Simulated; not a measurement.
# S6ISb2, RPBE: a self-consistent calculation at fixed positions

Program: an electronic-structure code (development build), plane waves with its own PAW datasets. The cell is a known structure type with other elements put in, then strained and with its atoms displaced. It was generated, and needn't be a real material.

## Input

Lengths are in Å, energies in eV and positions fractional. Keys for the starting density, mixing and convergence are left out.

```yaml
crystal:
  lattice:
    - [3.166704, 5.48307, -0.002202]
    - [-3.170424, 5.485218, -0.0001]
    - [-0.002134, -0.001349, 6.423839]
  atoms:
    - { symbol: S, position: [0.405482, 0.603585, 0.280796] }
    - { symbol: S, position: [0.014454, 0.372235, 0.298917] }
    - { symbol: S, position: [0.604448, 0.001178, 0.297831] }
    - { symbol: S, position: [0.020009, 0.627701, 0.710655] }
    - { symbol: S, position: [0.610515, 0.382315, 0.711515] }
    - { symbol: S, position: [0.383748, 0.997859, 0.704126] }
    - { symbol: I, position: [0.994577, 0.002814, 0.999857] }
    - { symbol: Sb, position: [0.343655, 0.348658, 0.473744] }
    - { symbol: Sb, position: [0.669997, 0.668861, 0.503506] }
kpoints:
  mp_grid: { grid: [4, 4, 3], shift: [0.0, 0.5, 0.5] }
magnetization:
  spin_polarized: false
scf:
  occupations: { method: fermi_dirac }
  lower_state_search: "off"
hamiltonian:
  pseudopotentials: { kind: paw }
  xc: rpbe
basis:
  ecutwfc: 420
```

## Result

- Free energy: -25936.8769 eV per cell, -2881.8752 eV per atom (its zero depends on the PAW datasets)
- Energy extrapolated to zero smearing: -25936.7987 eV per cell
- Valence electrons: 83
- k-points at the start of the run: 24
- Spin: not polarised

Electrons near each atom are the smooth valence density's integral over a sphere (radii in Å: S 1.32, I 1.40, Sb 1.40). The spheres may overlap, only waves up to 11 Å⁻¹ are summed, and the values aren't ionic charges.

| Atom | Electrons |
|---|---|
| S 1 | 5.54 |
| S 2 | 5.43 |
| S 3 | 5.51 |
| S 4 | 5.31 |
| S 5 | 5.40 |
| S 6 | 5.34 |
| I 7 | 14.87 |
| Sb 8 | 13.66 |
| Sb 9 | 13.46 |

Long-wave Fourier components of the smooth valence density, as its integral over the cell times exp(-iG·r), in electrons:

| h k l | d, Å | Re | Im |
|---|---|---|---|
| 0 0 1 | 6.424 | -18.6 | -1.72 |
| 0 1 0 | 5.489 | -3.26 | 0.18 |
| 1 0 0 | 5.486 | -3.94 | 0.09 |
| 1 1 0 | 5.484 | -0.81 | 1.64 |
| 0 1 1 | 4.174 | 22.3 | 0.51 |
| 1 0 -1 | 4.173 | 26.0 | -1.41 |
| 0 1 -1 | 4.172 | 26.8 | -1.80 |
| 1 1 -1 | 4.172 | 22.7 | -1.74 |
| 1 1 1 | 4.170 | 24.4 | 0.64 |
| 1 0 1 | 4.170 | 23.3 | 1.26 |
| 0 0 2 | 3.212 | 13.9 | 2.71 |
| 1 -1 0 | 3.169 | 21.5 | 0.97 |
| 1 2 0 | 3.168 | 19.6 | -3.10 |
| 2 1 0 | 3.166 | 20.9 | -0.88 |

This state isn't known to be the ground state.
